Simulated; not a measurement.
# AgSm, PBE: a self-consistent calculation at fixed positions

Program: an electronic-structure code (development build), plane waves with its own PAW datasets. The cell is strained, with displaced atoms. It was generated, and needn't be a real material.

## Input

Lengths are in Å, energies in eV and positions fractional. Keys for the starting density, mixing and convergence are left out.

```yaml
crystal:
  lattice:
    - [3.731852, -0.002683, -0.004157]
    - [-0.002683, 3.722871, 0.004392]
    - [-0.004157, 0.004392, 3.732637]
  atoms:
    - { symbol: Ag, position: [0.980491, 0.005054, 0.035943] }
    - { symbol: Sm, position: [0.48325, 0.451883, 0.525535] }
kpoints:
  mp_grid: { grid: [5, 5, 5], shift: [0.0, 0.5, 0.0] }
magnetization:
  spin_polarized: false
scf:
  occupations: { method: fermi_dirac }
  lower_state_search: "off"
hamiltonian:
  pseudopotentials: { kind: paw }
  xc: pbe
basis:
  ecutwfc: 420
```

## Result

- Free energy: -15831.1028 eV per cell, -7915.5514 eV per atom (its zero depends on the PAW datasets)
- Energy extrapolated to zero smearing: -15830.6862 eV per cell
- Valence electrons: 35
- k-points at the start of the run: 63
- Spin: not polarised

Electrons near each atom are the smooth valence density's integral over a sphere (radii in Å: Ag 1.40, Sm 1.40). The spheres may overlap, only waves up to 11 Å⁻¹ are summed, and the values aren't ionic charges.

| Atom | Electrons |
|---|---|
| Ag 1 | 18.09 |
| Sm 2 | 13.67 |

Long-wave Fourier components of the smooth valence density, as its integral over the cell times exp(-iG·r), in electrons:

| h k l | d, Å | Re | Im |
|---|---|---|---|
| 0 0 1 | 3.733 | 3.86 | -1.59 |
| 1 0 0 | 3.732 | 4.04 | 0.68 |
| 0 1 0 | 3.723 | 4.57 | -3.56 |
| 1 0 -1 | 2.642 | 18.0 | 5.87 |
| 0 1 1 | 2.639 | 18.5 | -1.82 |
| 1 -1 0 | 2.638 | 18.6 | 0.26 |
| 1 0 1 | 2.636 | 18.8 | -1.59 |
| 1 1 0 | 2.634 | 18.2 | 4.02 |
| 0 1 -1 | 2.633 | 17.9 | 5.56 |
| 1 -1 -1 | 2.157 | 2.57 | 3.61 |
| 1 1 1 | 2.152 | 3.31 | -2.67 |
| 1 1 -1 | 2.152 | 3.69 | -0.33 |
| 1 -1 1 | 2.151 | 3.56 | 1.41 |
| 0 0 2 | 1.866 | 11.0 | -4.70 |

This state isn't known to be the ground state.
